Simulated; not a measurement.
# Sb3CuHf2, PBE: a self-consistent calculation at fixed positions

Program: an electronic-structure code (development build), plane waves with its own PAW datasets. The cell is strained, with displaced atoms. It was generated, and needn't be a real material.

## Input

Lengths are in Å, energies in eV and positions fractional. Keys for the starting density, mixing and convergence are left out.

```yaml
crystal:
  lattice:
    - [3.877444, -0.075062, 0.167637]
    - [-0.075062, 3.798556, 0.136788]
    - [0.367397, 0.299789, 8.721715]
  atoms:
    - { symbol: Sb, position: [0.553687, 0.576546, 0.003853] }
    - { symbol: Cu, position: [0.979259, 0.961841, 0.990909] }
    - { symbol: Hf, position: [0.021147, 0.565127, 0.776402] }
    - { symbol: Hf, position: [0.473808, 0.072609, 0.247322] }
    - { symbol: Sb, position: [0.941938, 0.461752, 0.354421] }
    - { symbol: Sb, position: [0.52314, 0.955703, 0.626276] }
kpoints:
  mp_grid: { grid: [5, 5, 2], shift: [0.0, 0.0, 0.5] }
magnetization:
  spin_polarized: false
scf:
  occupations: { method: fermi_dirac }
  lower_state_search: "off"
hamiltonian:
  pseudopotentials: { kind: paw }
  xc: pbe
basis:
  ecutwfc: 420
```

## Result

- Free energy: -57519.8871 eV per cell, -9586.6479 eV per atom (its zero depends on the PAW datasets)
- Energy extrapolated to zero smearing: -57519.8221 eV per cell
- Valence electrons: 116
- k-points at the start of the run: 25
- Spin: not polarised

Electrons near each atom are the smooth valence density's integral over a sphere (radii in Å: Sb 1.40, Cu 1.40, Hf 1.40). The spheres may overlap, only waves up to 11 Å⁻¹ are summed, and the values aren't ionic charges.

| Atom | Electrons |
|---|---|
| Sb 1 | 13.68 |
| Cu 2 | 19.07 |
| Hf 3 | 24.20 |
| Hf 4 | 24.14 |
| Sb 5 | 13.33 |
| Sb 6 | 13.26 |

Long-wave Fourier components of the smooth valence density, as its integral over the cell times exp(-iG·r), in electrons:

| h k l | d, Å | Re | Im |
|---|---|---|---|
| 0 0 1 | 8.680 | 18.4 | -0.73 |
| 0 0 2 | 4.340 | -16.2 | 7.15 |
| 1 0 0 | 3.864 | 5.31 | 5.04 |
| 0 1 0 | 3.789 | 5.64 | 8.25 |
| 1 0 1 | 3.651 | 11.2 | 26.2 |
| 0 1 1 | 3.569 | -17.5 | -9.72 |
| 1 0 -1 | 3.421 | 8.79 | -22.1 |
| 0 1 -1 | 3.383 | 22.4 | 27.1 |
| 1 0 2 | 3.020 | 3.58 | 34.3 |
| 0 1 2 | 2.963 | 9.47 | -11.4 |
| 0 0 3 | 2.893 | 27.9 | 6.53 |
| 1 0 -2 | 2.768 | 6.12 | -15.0 |
| 1 -1 0 | 2.766 | -22.7 | -12.1 |
| 0 1 -2 | 2.756 | 5.95 | 27.9 |

This state isn't known to be the ground state.
